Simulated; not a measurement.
# Sc4Si8Rh4, PBE: a self-consistent calculation at fixed positions

Program: an electronic-structure code (development build), plane waves with its own PAW datasets. The cell is strained, with displaced atoms. It was generated, and needn't be a real material.

## Input

Lengths are in Å, energies in eV and positions fractional. Keys for the starting density, mixing and convergence are left out.

```yaml
crystal:
  lattice:
    - [6.196502, -0.048702, 0.118085]
    - [-0.031155, 3.988832, 0.117418]
    - [0.17861, 0.277631, 9.204285]
  atoms:
    - { symbol: Sc, position: [0.241675, 0.225753, 0.31492] }
    - { symbol: Sc, position: [0.252527, 0.750769, 0.820588] }
    - { symbol: Sc, position: [0.734312, 0.252124, 0.182753] }
    - { symbol: Sc, position: [0.774665, 0.76775, 0.680196] }
    - { symbol: Si, position: [0.238123, 0.240221, 0.032135] }
    - { symbol: Si, position: [0.265672, 0.741547, 0.527569] }
    - { symbol: Si, position: [0.733445, 0.24988, 0.475634] }
    - { symbol: Si, position: [0.763496, 0.769786, 0.967077] }
    - { symbol: Rh, position: [0.58354, 0.262381, 0.898021] }
    - { symbol: Rh, position: [0.921883, 0.757464, 0.394093] }
    - { symbol: Rh, position: [0.090225, 0.260273, 0.599345] }
    - { symbol: Rh, position: [0.412536, 0.78089, 0.100109] }
    - { symbol: Si, position: [0.953785, 0.256607, 0.842986] }
    - { symbol: Si, position: [0.54253, 0.740043, 0.33765] }
    - { symbol: Si, position: [0.453971, 0.24931, 0.658032] }
    - { symbol: Si, position: [0.053093, 0.756541, 0.15606] }
kpoints:
  mp_grid: { grid: [3, 5, 2], shift: [0.5, 0.0, 0.0] }
magnetization:
  spin_polarized: false
scf:
  occupations: { method: fermi_dirac }
  lower_state_search: "off"
hamiltonian:
  pseudopotentials: { kind: paw }
  xc: pbe
basis:
  ecutwfc: 420
```

## Result

- Free energy: -39254.1213 eV per cell, -2453.3826 eV per atom (its zero depends on the PAW datasets)
- Energy extrapolated to zero smearing: -39254.0699 eV per cell
- Valence electrons: 144
- k-points at the start of the run: 16
- Spin: not polarised

Electrons near each atom are the smooth valence density's integral over a sphere (radii in Å: Sc 1.40, Si 1.40, Rh 1.40). The spheres may overlap, only waves up to 11 Å⁻¹ are summed, and the values aren't ionic charges.

| Atom | Electrons |
|---|---|
| Sc 1 | 9.90 |
| Sc 2 | 9.84 |
| Sc 3 | 9.82 |
| Sc 4 | 9.86 |
| Si 5 | 4.06 |
| Si 6 | 3.98 |
| Si 7 | 3.85 |
| Si 8 | 3.91 |
| Rh 9 | 16.83 |
| Rh 10 | 16.78 |
| Rh 11 | 16.85 |
| Rh 12 | 16.94 |
| Si 13 | 3.90 |
| Si 14 | 3.84 |
| Si 15 | 3.87 |
| Si 16 | 3.99 |

Long-wave Fourier components of the smooth valence density, as its integral over the cell times exp(-iG·r), in electrons:

| h k l | d, Å | Re | Im |
|---|---|---|---|
| 0 0 1 | 9.187 | 0.46 | -0.55 |
| 1 0 0 | 6.192 | 0.79 | -1.66 |
| 1 0 1 | 5.231 | -35.1 | 0.82 |
| 1 0 -1 | 5.044 | -34.0 | -0.38 |
| 0 0 2 | 4.593 | -1.44 | 0.18 |
| 0 1 0 | 3.983 | 3.45 | -0.17 |
| 1 0 2 | 3.760 | -7.05 | -0.36 |
| 0 1 1 | 3.737 | 8.24 | -2.86 |
| 1 0 -2 | 3.622 | 5.21 | -1.13 |
| 0 1 -1 | 3.577 | -5.94 | 3.17 |
| 1 -1 0 | 3.377 | -1.39 | -3.36 |
| 1 1 0 | 3.324 | -0.71 | 0.76 |
| 1 -1 -1 | 3.200 | -24.0 | -2.76 |
| 1 1 1 | 3.199 | 21.7 | -1.25 |

This state isn't known to be the ground state.
